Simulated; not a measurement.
# Nb2O7K2Cr, r2SCAN: a self-consistent calculation at fixed positions

Program: an electronic-structure code (development build), plane waves with its own PAW datasets. The cell is a slab in vacuum. It was generated, and needn't be a real material.

## Input

Lengths are in Å, energies in eV and positions fractional. Keys for the starting density, mixing and convergence are left out.

```yaml
crystal:
  lattice:
    - [3.891736, 0.0, 0.0]
    - [1.975073, 10.839765, 0.0]
    - [0.0, 0.0, 20.34326462]
  atoms:
    - { symbol: Nb, position: [0.355123, 0.210374, 0.4250829] }
    - { symbol: Nb, position: [0.575892, 0.819995, 0.45983796] }
    - { symbol: O, position: [0.646908, 0.660208, 0.4877097] }
    - { symbol: O, position: [0.302738, 0.378289, 0.41782871] }
    - { symbol: O, position: [0.517839, 0.022339, 0.43681503] }
    - { symbol: O, position: [0.575572, 0.881704, 0.5561371] }
    - { symbol: O, position: [0.065458, 0.834122, 0.45590107] }
    - { symbol: O, position: [0.402248, 0.225187, 0.53268345] }
    - { symbol: O, position: [0.898888, 0.191894, 0.43450625] }
    - { symbol: K, position: [0.139999, 0.669336, 0.58217129] }
    - { symbol: K, position: [0.792235, 0.423493, 0.50285325] }
    - { symbol: Cr, position: [0.000783, 0.037652, 0.53441504] }
kpoints:
  mp_grid: { grid: [5, 2, 1], shift: [0.0, 0.5, 0.0] }
magnetization:
  spin_polarized: false
scf:
  occupations: { method: fermi_dirac }
  lower_state_search: "off"
hamiltonian:
  pseudopotentials: { kind: paw }
  xc: r2scan
efield:
  axis: 3
  dipole_correction: true
  amplitude: -0.012
basis:
  ecutwfc: 500
```

## Result

- Free energy: -19573.9498 eV per cell, -1631.1625 eV per atom (its zero depends on the PAW datasets)
- Energy extrapolated to zero smearing: -19573.9174 eV per cell
- Valence electrons: 100
- k-points at the start of the run: 5
- Spin: not polarised

Electrons near each atom are the smooth valence density's integral over a sphere (radii in Å: Nb 1.40, O 0.95, K 1.40, Cr 1.40). The spheres may overlap, only waves up to 11 Å⁻¹ are summed, and the values aren't ionic charges.

| Atom | Electrons |
|---|---|
| Nb 1 | 11.98 |
| Nb 2 | 11.86 |
| O 3 | 5.73 |
| O 4 | 5.70 |
| O 5 | 5.64 |
| O 6 | 5.55 |
| O 7 | 5.79 |
| O 8 | 5.48 |
| O 9 | 5.81 |
| K 10 | 7.82 |
| K 11 | 7.88 |
| Cr 12 | 12.37 |

Long-wave Fourier components of the smooth valence density, as its integral over the cell times exp(-iG·r), in electrons:

| h k l | d, Å | Re | Im |
|---|---|---|---|
| 0 0 1 | 20.343 | -93.2 | -8.05 |
| 0 1 0 | 10.840 | 18.5 | -2.88 |
| 0 0 2 | 10.172 | 74.7 | 14.0 |
| 0 1 1 | 9.566 | -25.8 | 0.51 |
| 0 1 -1 | 9.566 | -9.39 | 3.58 |
| 0 1 2 | 7.417 | 28.2 | 2.62 |
| 0 1 -2 | 7.417 | 1.69 | -2.33 |
| 0 0 3 | 6.781 | -49.3 | -16.5 |
| 0 1 3 | 5.749 | -23.8 | -5.33 |
| 0 1 -3 | 5.749 | 2.40 | -0.49 |
| 0 2 0 | 5.420 | -12.8 | 1.54 |
| 0 2 1 | 5.237 | 15.0 | 3.25 |
| 0 2 -1 | 5.237 | 7.43 | -6.91 |
| 0 0 4 | 5.086 | 23.0 | 15.1 |

This state isn't known to be the ground state.
